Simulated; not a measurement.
# Pb2Se6S4, a composed functional: a self-consistent calculation at fixed positions

Program: an electronic-structure code (development build), plane waves with its own PAW datasets. The cell is a stack of two films. It was generated, and needn't be a real material.

## Input

Lengths are in Å, energies in eV and positions fractional. Keys for the starting density, mixing and convergence are left out.

```yaml
crystal:
  lattice:
    - [3.959548, 0.011264, -0.011831]
    - [1.989529, 3.465261, 0.036105]
    - [-0.055814, 0.228895, 18.795819]
  atoms:
    - { symbol: Pb, position: [0.438014, 0.420057, 0.054887] }
    - { symbol: Pb, position: [0.762738, 0.738339, 0.263083] }
    - { symbol: Se, position: [0.111544, 0.050086, 0.152786] }
    - { symbol: Se, position: [0.414078, 0.41066, 0.361039] }
    - { symbol: S, position: [0.216565, 0.542928, 0.452847] }
    - { symbol: S, position: [0.541852, 0.865069, 0.595937] }
    - { symbol: S, position: [0.858551, 0.228238, 0.742376] }
    - { symbol: S, position: [0.211456, 0.537175, 0.882007] }
    - { symbol: Se, position: [0.882223, 0.204783, 0.525451] }
    - { symbol: Se, position: [0.219915, 0.518399, 0.664845] }
    - { symbol: Se, position: [0.544769, 0.874542, 0.813233] }
    - { symbol: Se, position: [0.866626, 0.20992, 0.95717] }
kpoints:
  mp_grid: { grid: [5, 5, 1], shift: [0.0, 0.0, 0.5] }
magnetization:
  spin_polarized: false
scf:
  occupations: { method: methfessel_paxton, width: 0.0925 }
  lower_state_search: "off"
hamiltonian:
  pseudopotentials: { kind: paw }
  xc: { exchange: { rpw86: 0.14, rpbe: 0.86 }, correlation: lda }
basis:
  ecutwfc: 420
```

## Result

- Free energy: -60846.8384 eV per cell, -5070.5699 eV per atom (its zero depends on the PAW datasets)
- Energy extrapolated to zero smearing: -60846.8400 eV per cell
- Valence electrons: 148
- k-points at the start of the run: 13
- Spin: not polarised

Electrons near each atom are the smooth valence density's integral over a sphere (radii in Å: Pb 1.40, Se 1.40, S 1.32). The spheres may overlap, only waves up to 11 Å⁻¹ are summed, and the values aren't ionic charges.

| Atom | Electrons |
|---|---|
| Pb 1 | 12.12 |
| Pb 2 | 11.97 |
| Se 3 | 15.06 |
| Se 4 | 15.63 |
| S 5 | 5.84 |
| S 6 | 5.24 |
| S 7 | 5.22 |
| S 8 | 5.21 |
| Se 9 | 14.85 |
| Se 10 | 14.87 |
| Se 11 | 14.85 |
| Se 12 | 15.17 |

Long-wave Fourier components of the smooth valence density, as its integral over the cell times exp(-iG·r), in electrons:

| h k l | d, Å | Re | Im |
|---|---|---|---|
| 0 0 1 | 18.791 | 2.00 | 2.96 |
| 0 0 2 | 9.396 | 0.46 | -2.05 |
| 0 0 3 | 6.264 | 1.39 | 2.56 |
| 0 0 4 | 4.698 | -3.02 | -5.04 |
| 0 0 5 | 3.758 | -0.47 | 10.2 |
| 0 1 0 | 3.459 | -7.57 | -17.8 |
| 1 1 0 | 3.445 | 18.1 | 4.51 |
| 1 0 0 | 3.428 | -0.23 | -2.97 |
| 0 1 1 | 3.417 | 10.3 | -1.20 |
| 1 1 1 | 3.393 | 5.42 | -20.0 |
| 0 1 -1 | 3.387 | 16.7 | -2.89 |
| 1 1 -1 | 3.384 | 3.25 | -5.62 |
| 1 0 -1 | 3.383 | 2.26 | 5.56 |
| 1 0 1 | 3.362 | -1.80 | 1.26 |

This state isn't known to be the ground state.
